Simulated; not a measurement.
# Yb4Ge4Ir4, r2SCAN +U: a self-consistent calculation at fixed positions

Program: an electronic-structure code (development build), plane waves with its own PAW datasets. The cell is strained, with displaced atoms. It was generated, and needn't be a real material.

## Input

Lengths are in Å, energies in eV and positions fractional. Keys for the starting density, mixing and convergence are left out.

```yaml
crystal:
  lattice:
    - [6.734217, 0.003595, 0.008425]
    - [0.002258, 4.264903, -0.017283]
    - [0.009506, -0.031043, 7.552267]
  atoms:
    - { symbol: Yb, position: [0.986497, 0.259456, 0.699125] }
    - { symbol: Yb, position: [0.509352, 0.761243, 0.187147] }
    - { symbol: Yb, position: [0.492152, 0.252185, 0.811251] }
    - { symbol: Yb, position: [0.007065, 0.751871, 0.313529] }
    - { symbol: Ge, position: [0.207327, 0.255219, 0.112841] }
    - { symbol: Ge, position: [0.29162, 0.742271, 0.612092] }
    - { symbol: Ge, position: [0.712426, 0.255002, 0.381605] }
    - { symbol: Ge, position: [0.796941, 0.751915, 0.886263] }
    - { symbol: Ir, position: [0.3423, 0.230655, 0.437816] }
    - { symbol: Ir, position: [0.158782, 0.74856, 0.933723] }
    - { symbol: Ir, position: [0.845093, 0.252095, 0.059565] }
    - { symbol: Ir, position: [0.658131, 0.741826, 0.566285] }
kpoints:
  mp_grid: { grid: [3, 4, 3], shift: [0.5, 0.5, 0.5] }
magnetization:
  spin_polarized: false
scf:
  occupations: { method: gaussian, width: 0.241 }
hamiltonian:
  pseudopotentials: { kind: paw }
  xc: r2scan
  hubbard:
    projectors: all-electron-ortho-atomic
    sites:
      - { species: Ir, l: d, u_eff: 3.44 }
      - { species: Yb, l: f, u_eff: 2.98 }
basis:
  ecutwfc: 500
```

## Result

- Free energy: -120227.8875 eV per cell, -10018.9906 eV per atom (its zero depends on the PAW datasets)
- Energy extrapolated to zero smearing: -120227.7374 eV per cell
- Valence electrons: 220
- k-points at the start of the run: 18
- Spin: not polarised

Electrons near each atom are the smooth valence density's integral over a sphere (radii in Å: Yb 1.40, Ge 1.40, Ir 1.40). The spheres may overlap, only waves up to 11 Å⁻¹ are summed, and the values aren't ionic charges.

| Atom | Electrons |
|---|---|
| Yb 1 | 22.19 |
| Yb 2 | 22.15 |
| Yb 3 | 22.16 |
| Yb 4 | 22.15 |
| Ge 5 | 13.30 |
| Ge 6 | 13.31 |
| Ge 7 | 13.25 |
| Ge 8 | 13.36 |
| Ir 9 | 16.23 |
| Ir 10 | 16.29 |
| Ir 11 | 16.30 |
| Ir 12 | 16.24 |

Eigenvalues of the Hubbard occupation matrices (for one spin):

- Yb 1 4f: 0.97 0.97 0.98 0.98 0.98 0.99 0.99
- Yb 2 4f: 0.97 0.97 0.98 0.98 0.98 0.99 0.99
- Yb 3 4f: 0.97 0.97 0.98 0.98 0.98 0.99 0.99
- Yb 4 4f: 0.97 0.97 0.98 0.98 0.98 0.99 0.99
- Ir 9 5d: 0.78 0.80 0.83 0.85 0.86
- Ir 10 5d: 0.78 0.79 0.83 0.85 0.86
- Ir 11 5d: 0.78 0.80 0.83 0.86 0.86
- Ir 12 5d: 0.78 0.80 0.83 0.85 0.86

Long-wave Fourier components of the smooth valence density, as its integral over the cell times exp(-iG·r), in electrons:

| h k l | d, Å | Re | Im |
|---|---|---|---|
| 0 0 1 | 7.552 | 1.58 | 1.36 |
| 1 0 0 | 6.734 | 0.95 | 0.90 |
| 1 0 1 | 5.032 | 7.61 | 0.71 |
| 1 0 -1 | 5.020 | 8.22 | -0.42 |
| 0 1 0 | 4.265 | -0.35 | 0.05 |
| 0 0 2 | 3.776 | -14.6 | 2.38 |
| 0 1 -1 | 3.727 | -21.3 | 1.60 |
| 0 1 1 | 3.701 | 21.5 | -4.95 |
| 1 1 0 | 3.605 | -1.79 | -1.24 |
| 1 -1 0 | 3.601 | -2.89 | -1.03 |
| 2 0 0 | 3.367 | 16.4 | 2.25 |
| 1 0 2 | 3.297 | -10.8 | 1.72 |
| 1 0 -2 | 3.290 | 8.96 | -4.77 |
| 1 -1 1 | 3.261 | -3.21 | 3.09 |

This state isn't known to be the ground state.
